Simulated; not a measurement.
# IAs4O6Rb, r2SCAN: a self-consistent calculation at fixed positions

Program: an electronic-structure code (development build), plane waves with its own PAW datasets. The cell is a known structure type with other elements put in, then strained and with its atoms displaced. It was generated, and needn't be a real material.

## Input

Lengths are in Å, energies in eV and positions fractional. Keys for the starting density, mixing and convergence are left out.

```yaml
crystal:
  lattice:
    - [2.624537, 4.560499, 0.001898]
    - [-2.629011, 4.563082, -0.007686]
    - [0.01664, -0.005801, 9.138704]
  atoms:
    - { symbol: I, position: [0.997394, 0.002785, 0.996777] }
    - { symbol: As, position: [0.329324, 0.333017, 0.213622] }
    - { symbol: As, position: [0.676578, 0.668705, 0.214721] }
    - { symbol: As, position: [0.331766, 0.339785, 0.788127] }
    - { symbol: As, position: [0.666281, 0.674959, 0.784762] }
    - { symbol: O, position: [0.503082, 0.497379, 0.321798] }
    - { symbol: O, position: [0.498204, 0.00447, 0.326177] }
    - { symbol: O, position: [0.998672, 0.503616, 0.324287] }
    - { symbol: O, position: [0.99803, 0.497584, 0.675928] }
    - { symbol: O, position: [0.496375, 0.990377, 0.681219] }
    - { symbol: O, position: [0.504917, 0.500312, 0.679367] }
    - { symbol: Rb, position: [0.99696, 0.006503, 0.498502] }
kpoints:
  mp_grid: { grid: [4, 4, 2], shift: [0.5, 0.5, 0.5] }
magnetization:
  spin_polarized: false
scf:
  occupations: { method: fermi_dirac }
  lower_state_search: "off"
hamiltonian:
  pseudopotentials: { kind: paw }
  xc: r2scan
basis:
  ecutwfc: 500
```

## Result

- Free energy: -33676.5463 eV per cell, -2806.3789 eV per atom (its zero depends on the PAW datasets)
- Energy extrapolated to zero smearing: -33676.5463 eV per cell
- Valence electrons: 122
- k-points at the start of the run: 16
- Spin: not polarised

Electrons near each atom are the smooth valence density's integral over a sphere (radii in Å: I 1.40, As 1.40, O 0.95, Rb 1.40). The spheres may overlap, only waves up to 11 Å⁻¹ are summed, and the values aren't ionic charges.

| Atom | Electrons |
|---|---|
| I 1 | 15.13 |
| As 2 | 14.94 |
| As 3 | 14.95 |
| As 4 | 14.80 |
| As 5 | 15.29 |
| O 6 | 5.76 |
| O 7 | 5.78 |
| O 8 | 5.82 |
| O 9 | 5.79 |
| O 10 | 5.84 |
| O 11 | 5.80 |
| Rb 12 | 7.46 |

Long-wave Fourier components of the smooth valence density, as the integral over the cell of the density times exp(-iG·r), in electrons:

| h k l | d, Å | Re | Im |
|---|---|---|---|
| 0 0 1 | 9.139 | 5.15 | 0.37 |
| 0 0 2 | 4.569 | -43.0 | 1.19 |
| 1 1 0 | 4.562 | -16.6 | 0.02 |
| 0 1 0 | 4.555 | -15.1 | 0.29 |
| 1 0 0 | 4.551 | -14.4 | 0.69 |
| 1 1 -1 | 4.084 | 5.27 | -0.13 |
| 0 1 -1 | 4.083 | 6.98 | -0.41 |
| 1 1 1 | 4.080 | 6.65 | 1.71 |
| 1 0 1 | 4.078 | 6.32 | -0.89 |
| 0 1 1 | 4.070 | 5.33 | 0.10 |
| 1 0 -1 | 4.069 | 5.93 | 0.46 |
| 0 1 -2 | 3.232 | 38.9 | -1.79 |
| 1 1 -2 | 3.230 | 41.0 | -0.69 |
| 1 0 2 | 3.228 | 39.2 | -0.36 |

This state isn't known to be the ground state.
